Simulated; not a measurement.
# Bi2Cl4, r2SCAN: a self-consistent calculation at fixed positions

Program: an electronic-structure code (development build), plane waves with its own PAW datasets. The cell is a known structure type with other elements put in, then strained and with its atoms displaced. It was generated, and needn't be a real material.

## Input

Lengths are in Å, energies in eV and positions fractional. Keys for the starting density, mixing and convergence are left out.

```yaml
crystal:
  lattice:
    - [7.230362, 0.001528, -0.001122]
    - [0.001375, 6.501757, -0.001797]
    - [-0.00059, -0.00105, 3.796126]
  atoms:
    - { symbol: Bi, position: [0.007825, 0.006539, 0.003547] }
    - { symbol: Bi, position: [0.49883, 0.534113, 0.509625] }
    - { symbol: Cl, position: [0.361645, 0.304023, 0.966247] }
    - { symbol: Cl, position: [0.61354, 0.746954, 0.968739] }
    - { symbol: Cl, position: [0.85634, 0.214262, 0.53999] }
    - { symbol: Cl, position: [0.140089, 0.780652, 0.475293] }
kpoints:
  mp_grid: { grid: [3, 3, 5], shift: [0.0, 0.0, 0.0] }
magnetization:
  spin_polarized: false
scf:
  occupations: { method: fermi_dirac }
  lower_state_search: "off"
hamiltonian:
  pseudopotentials: { kind: paw }
  xc: r2scan
basis:
  ecutwfc: 500
```

## Result

- Free energy: -29158.7849 eV per cell, -4859.7975 eV per atom (its zero depends on the PAW datasets)
- Energy extrapolated to zero smearing: -29158.7298 eV per cell
- Valence electrons: 58
- k-points at the start of the run: 23
- Spin: not polarised

Electrons near each atom are the smooth valence density's integral over a sphere (radii in Å: Bi 1.40, Cl 1.28). The spheres may overlap, only waves up to 11 Å⁻¹ are summed, and the values aren't ionic charges.

| Atom | Electrons |
|---|---|
| Bi 1 | 12.80 |
| Bi 2 | 12.84 |
| Cl 3 | 6.28 |
| Cl 4 | 6.34 |
| Cl 5 | 6.29 |
| Cl 6 | 6.29 |

Long-wave Fourier components of the smooth valence density, as its integral over the cell times exp(-iG·r), in electrons:

| h k l | d, Å | Re | Im |
|---|---|---|---|
| 1 0 0 | 7.230 | -0.89 | -1.34 |
| 0 1 0 | 6.502 | 0.66 | 2.50 |
| 1 1 0 | 4.836 | 25.5 | -2.50 |
| 1 -1 0 | 4.834 | 24.0 | 4.46 |
| 0 0 1 | 3.796 | 0.05 | 2.65 |
| 2 0 0 | 3.615 | 16.7 | -0.80 |
| 1 0 -1 | 3.361 | 8.11 | 0.83 |
| 1 0 1 | 3.361 | 5.81 | -2.45 |
| 0 1 -1 | 3.279 | 12.5 | -1.17 |
| 0 1 1 | 3.277 | 15.5 | -2.89 |
| 0 2 0 | 3.251 | 2.30 | -2.18 |
| 2 1 0 | 3.160 | 14.1 | 0.75 |
| 2 -1 0 | 3.159 | -14.1 | -4.65 |
| 1 1 -1 | 2.987 | -10.5 | 1.30 |

This state isn't known to be the ground state.
